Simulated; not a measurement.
# TiRb2Cl6, r2SCAN: a self-consistent calculation at fixed positions

Program: an electronic-structure code (development build), plane waves with its own PAW datasets. The cell matches entry 1010193 of the Crystallography Open Database, at 1.011 times its volume per atom.

## Input

Lengths are in Å, energies in eV and positions fractional. Keys for the starting density, mixing and convergence are left out.

```yaml
crystal:
  lattice:
    - [0.0, 4.979535, 4.979535]
    - [4.979535, 0.0, 4.979535]
    - [4.979535, 4.979535, 0.0]
  atoms:
    - { symbol: Ti, position: [0.0, 0.0, 0.0] }
    - { symbol: Rb, position: [0.25, 0.25, 0.25] }
    - { symbol: Rb, position: [0.75, 0.75, 0.75] }
    - { symbol: Cl, position: [0.765, 0.235, 0.235] }
    - { symbol: Cl, position: [0.235, 0.765, 0.235] }
    - { symbol: Cl, position: [0.235, 0.765, 0.765] }
    - { symbol: Cl, position: [0.765, 0.235, 0.765] }
    - { symbol: Cl, position: [0.235, 0.235, 0.765] }
    - { symbol: Cl, position: [0.765, 0.765, 0.235] }
kpoints:
  mp_grid: { grid: [3, 3, 3], shift: [0.0, 0.0, 0.0] }
magnetization:
  spin_polarized: false
scf:
  occupations: { method: gaussian, width: 0.1204 }
  lower_state_search: "off"
hamiltonian:
  pseudopotentials: { kind: paw }
  xc: r2scan
basis:
  ecutwfc: 500
```

## Result

- Free energy: -15580.5442 eV per cell, -1731.1716 eV per atom (its zero depends on the PAW datasets)
- Energy extrapolated to zero smearing: -15580.5442 eV per cell
- Valence electrons: 72
- k-points at the start of the run: 4
- Spin: not polarised

Electrons near each atom are the smooth valence density's integral over a sphere (radii in Å: Ti 1.40, Rb 1.40, Cl 1.28). The spheres may overlap, only waves up to 11 Å⁻¹ are summed, and the values aren't ionic charges.

| Atom | Electrons |
|---|---|
| Ti 1 | 11.04 |
| Rb 2 | 7.44 |
| Rb 3 | 7.44 |
| Cl 4 | 6.25 |
| Cl 5 | 6.25 |
| Cl 6 | 6.25 |
| Cl 7 | 6.25 |
| Cl 8 | 6.25 |
| Cl 9 | 6.25 |

Long-wave Fourier components of the smooth valence density, as its integral over the cell times exp(-iG·r), in electrons:

| h k l | d, Å | Re | Im |
|---|---|---|---|
| 0 0 1 | 5.750 | 13.3 | 0.00 |
| 0 1 0 | 5.750 | 13.3 | 0.00 |
| 1 0 0 | 5.750 | 13.3 | 0.00 |
| 1 1 1 | 5.750 | 13.3 | 0.00 |
| 0 1 1 | 4.979 | 7.78 | 0.00 |
| 1 0 1 | 4.979 | 7.78 | 0.00 |
| 1 1 0 | 4.979 | 7.78 | 0.00 |
| 0 1 -1 | 3.521 | 9.61 | 0.00 |
| 1 0 -1 | 3.521 | 9.61 | 0.00 |
| 1 1 2 | 3.521 | 9.61 | 0.00 |
| 1 2 1 | 3.521 | 9.61 | 0.00 |
| 1 -1 0 | 3.521 | 9.61 | 0.00 |
| 2 1 1 | 3.521 | 9.61 | 0.00 |
| 0 1 2 | 3.003 | 6.42 | 0.00 |

This state isn't known to be the ground state.
